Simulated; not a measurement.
# CoF3, r2SCAN: a self-consistent calculation at fixed positions

Program: an electronic-structure code (development build), plane waves with its own PAW datasets. The cell is a known structure type with other elements put in, at an estimated volume. It was generated, and needn't be a real material.

## Input

Lengths are in Å, energies in eV and positions fractional. Keys for the starting density, mixing and convergence are left out.

```yaml
crystal:
  lattice:
    - [3.73304196, 0.0, 0.0]
    - [0.0, 3.73304196, 0.0]
    - [0.0, 0.0, 3.73304196]
  atoms:
    - { symbol: Co, position: [0.0, 0.0, 0.0], spin: 3.0 }
    - { symbol: F, position: [0.5, 0.0, 0.0] }
    - { symbol: F, position: [0.0, 0.5, 0.0] }
    - { symbol: F, position: [0.0, 0.0, 0.5] }
kpoints:
  mp_grid: { grid: [5, 5, 5], shift: [0.0, 0.0, 0.0] }
magnetization:
  spin_polarized: true
scf:
  occupations: { method: fermi_dirac, width: 0.028 }
hamiltonian:
  pseudopotentials: { kind: paw }
  xc: r2scan
basis:
  ecutwfc: 500
```

## Result

- Free energy: -7560.2797 eV per cell, -1890.0699 eV per atom (its zero depends on the PAW datasets)
- Energy extrapolated to zero smearing: -7560.2770 eV per cell
- Valence electrons: 38
- k-points at the start of the run: 63 (the crystal's symmetry wasn't imposed)
- Spin: collinear
- Total spin moment of the cell: about 4.0 μB

Electrons near each atom are the smooth valence density's integral over a sphere (radii in Å: Co 1.39, F 0.96). The spheres may overlap, only waves up to 11 Å⁻¹ are summed, and the values aren't ionic charges. The spin moments are the program's own, from other spheres that don't overlap.

| Atom | Electrons | Spin moment, μB |
|---|---|---|
| Co 1 | 17.53 | 3.14 |
| F 2 | 6.79 | 0.21 |
| F 3 | 6.78 | 0.22 |
| F 4 | 6.78 | 0.22 |

Long-wave Fourier components of the smooth valence density, as the integral over the cell of the density times exp(-iG·r), in electrons:

| h k l | d, Å | Re | Im |
|---|---|---|---|
| 0 0 1 | 3.733 | 19.3 | 0.00 |
| 0 1 0 | 3.733 | 19.3 | 0.00 |
| 1 0 0 | 3.733 | 19.3 | 0.00 |
| 0 1 1 | 2.640 | 6.27 | 0.00 |
| 0 1 -1 | 2.640 | 6.36 | 0.00 |
| 1 0 1 | 2.640 | 6.34 | 0.00 |
| 1 0 -1 | 2.640 | 6.29 | 0.00 |
| 1 1 0 | 2.640 | 6.34 | 0.00 |
| 1 -1 0 | 2.640 | 6.29 | 0.00 |
| 1 1 1 | 2.155 | -2.89 | 0.00 |
| 1 1 -1 | 2.155 | -2.87 | 0.00 |
| 1 -1 1 | 2.155 | -2.87 | 0.00 |
| 1 -1 -1 | 2.155 | -2.95 | 0.00 |
| 0 0 2 | 1.867 | 20.1 | 0.00 |

This state isn't known to be the ground state.
